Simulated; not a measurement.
# Cr4Te4, a composed functional: a self-consistent calculation at fixed positions

Program: an electronic-structure code (development build), plane waves with its own PAW datasets. The cell is strained, with displaced atoms. It was generated, and needn't be a real material.

## Input

Lengths are in Å, energies in eV and positions fractional. Keys for the starting density, mixing and convergence are left out.

```yaml
crystal:
  lattice:
    - [5.912734, 3.41709, -0.074411]
    - [-1.974906, 3.42401, 0.014404]
    - [-0.069283, -0.014051, 6.128282]
  atoms:
    - { symbol: Cr, position: [0.005436, 0.025732, 0.01643] }
    - { symbol: Cr, position: [0.512874, 0.564524, 0.052447] }
    - { symbol: Cr, position: [0.95863, 0.004036, 0.507055] }
    - { symbol: Cr, position: [0.515656, 0.485941, 0.499148] }
    - { symbol: Te, position: [0.161807, 0.556559, 0.244053] }
    - { symbol: Te, position: [0.689073, 0.99341, 0.292947] }
    - { symbol: Te, position: [0.336622, 0.047716, 0.737296] }
    - { symbol: Te, position: [0.83428, 0.501087, 0.734533] }
kpoints:
  mp_grid: { grid: [3, 5, 3], shift: [0.5, 0.0, 0.0] }
magnetization:
  spin_polarized: false
scf:
  occupations: { method: fermi_dirac }
  lower_state_search: "off"
hamiltonian:
  pseudopotentials: { kind: paw }
  xc: { exchange: { rpw86: 0.23, pbe: 0.77 }, correlation: lda }
basis:
  ecutwfc: 420
```

## Result

- Free energy: -41832.3778 eV per cell, -5229.0472 eV per atom (its zero depends on the PAW datasets)
- Energy extrapolated to zero smearing: -41832.0648 eV per cell
- Valence electrons: 120
- k-points at the start of the run: 23
- Spin: not polarised

Electrons near each atom are the smooth valence density's integral over a sphere (radii in Å: Cr 1.40, Te 1.40). The spheres may overlap, only waves up to 11 Å⁻¹ are summed, and the values aren't ionic charges.

| Atom | Electrons |
|---|---|
| Cr 1 | 13.30 |
| Cr 2 | 13.21 |
| Cr 3 | 13.73 |
| Cr 4 | 13.47 |
| Te 5 | 14.30 |
| Te 6 | 14.56 |
| Te 7 | 14.23 |
| Te 8 | 14.36 |

Long-wave Fourier components of the smooth valence density, as its integral over the cell times exp(-iG·r), in electrons:

| h k l | d, Å | Re | Im |
|---|---|---|---|
| 1 0 0 | 6.828 | 1.66 | 6.33 |
| 0 0 1 | 6.127 | -6.37 | -4.48 |
| 1 0 -1 | 4.611 | 1.73 | -8.23 |
| 1 0 1 | 4.511 | 2.92 | -6.39 |
| 0 1 0 | 3.953 | 1.03 | 2.48 |
| 1 1 0 | 3.422 | 19.7 | -0.60 |
| 1 -1 0 | 3.419 | 20.2 | 2.61 |
| 2 0 0 | 3.414 | 17.0 | 2.55 |
| 0 1 1 | 3.333 | 6.31 | 5.34 |
| 0 1 -1 | 3.310 | -9.80 | 1.78 |
| 0 0 2 | 3.063 | -0.71 | -7.84 |
| 2 0 -1 | 3.010 | 35.2 | -3.13 |
| 1 -1 -1 | 3.008 | -32.0 | 2.63 |
| 1 1 -1 | 2.994 | -29.6 | 0.70 |

This state isn't known to be the ground state.
